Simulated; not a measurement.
# HoH2, a composed functional: a self-consistent calculation at fixed positions

Program: an electronic-structure code (development build), plane waves with its own PAW datasets. The cell is a known structure type with other elements put in, at an estimated volume. It was generated, and needn't be a real material.

## Input

Lengths are in Å, energies in eV and positions fractional. Keys for the starting density, mixing and convergence are left out.

```yaml
crystal:
  lattice:
    - [0.0, 2.508344, 2.508344]
    - [2.508344, 0.0, 2.508344]
    - [2.508344, 2.508344, 0.0]
  atoms:
    - { symbol: Ho, position: [0.0, 0.0, 0.0] }
    - { symbol: H, position: [0.25, 0.25, 0.25] }
    - { symbol: H, position: [0.75, 0.75, 0.75] }
kpoints:
  mp_grid: { grid: [6, 6, 6], shift: [0.0, 0.0, 0.0] }
magnetization:
  spin_polarized: false
scf:
  occupations: { method: fermi_dirac }
  lower_state_search: "off"
hamiltonian:
  pseudopotentials: { kind: paw }
  xc: { exchange: b88, correlation: vwn5 }
basis:
  ecutwfc: 420
```

## Result

- Free energy: -11461.9158 eV per cell, -3820.6386 eV per atom (its zero depends on the PAW datasets)
- Energy extrapolated to zero smearing: -11461.6521 eV per cell
- Valence electrons: 23
- k-points at the start of the run: 16
- Spin: not polarised

Electrons near each atom are the smooth valence density's integral over a sphere (radii in Å: Ho 1.40, H 0.66). The spheres may overlap, only waves up to 11 Å⁻¹ are summed, and the values aren't ionic charges.

| Atom | Electrons |
|---|---|
| Ho 1 | 19.11 |
| H 2 | 0.76 |
| H 3 | 0.76 |

Long-wave Fourier components of the smooth valence density, as its integral over the cell times exp(-iG·r), in electrons:

| h k l | d, Å | Re | Im |
|---|---|---|---|
| 0 1 0 | 2.896 | 13.3 | 0.00 |
| 1 0 0 | 2.896 | 13.3 | 0.00 |
| 1 1 1 | 2.896 | 13.3 | 0.00 |
| 0 0 1 | 2.896 | 13.3 | 0.00 |
| 0 1 1 | 2.508 | 10.5 | 0.00 |
| 1 0 1 | 2.508 | 10.5 | 0.00 |
| 1 1 0 | 2.508 | 10.5 | 0.00 |
| 1 -1 0 | 1.774 | 8.93 | 0.00 |
| 1 2 1 | 1.774 | 8.93 | 0.00 |
| 2 1 1 | 1.774 | 8.93 | 0.00 |
| 0 1 -1 | 1.774 | 8.93 | 0.00 |
| 1 0 -1 | 1.774 | 8.93 | 0.00 |
| 1 1 2 | 1.774 | 8.93 | 0.00 |
| 0 2 1 | 1.513 | 6.12 | 0.00 |

This state isn't known to be the ground state.
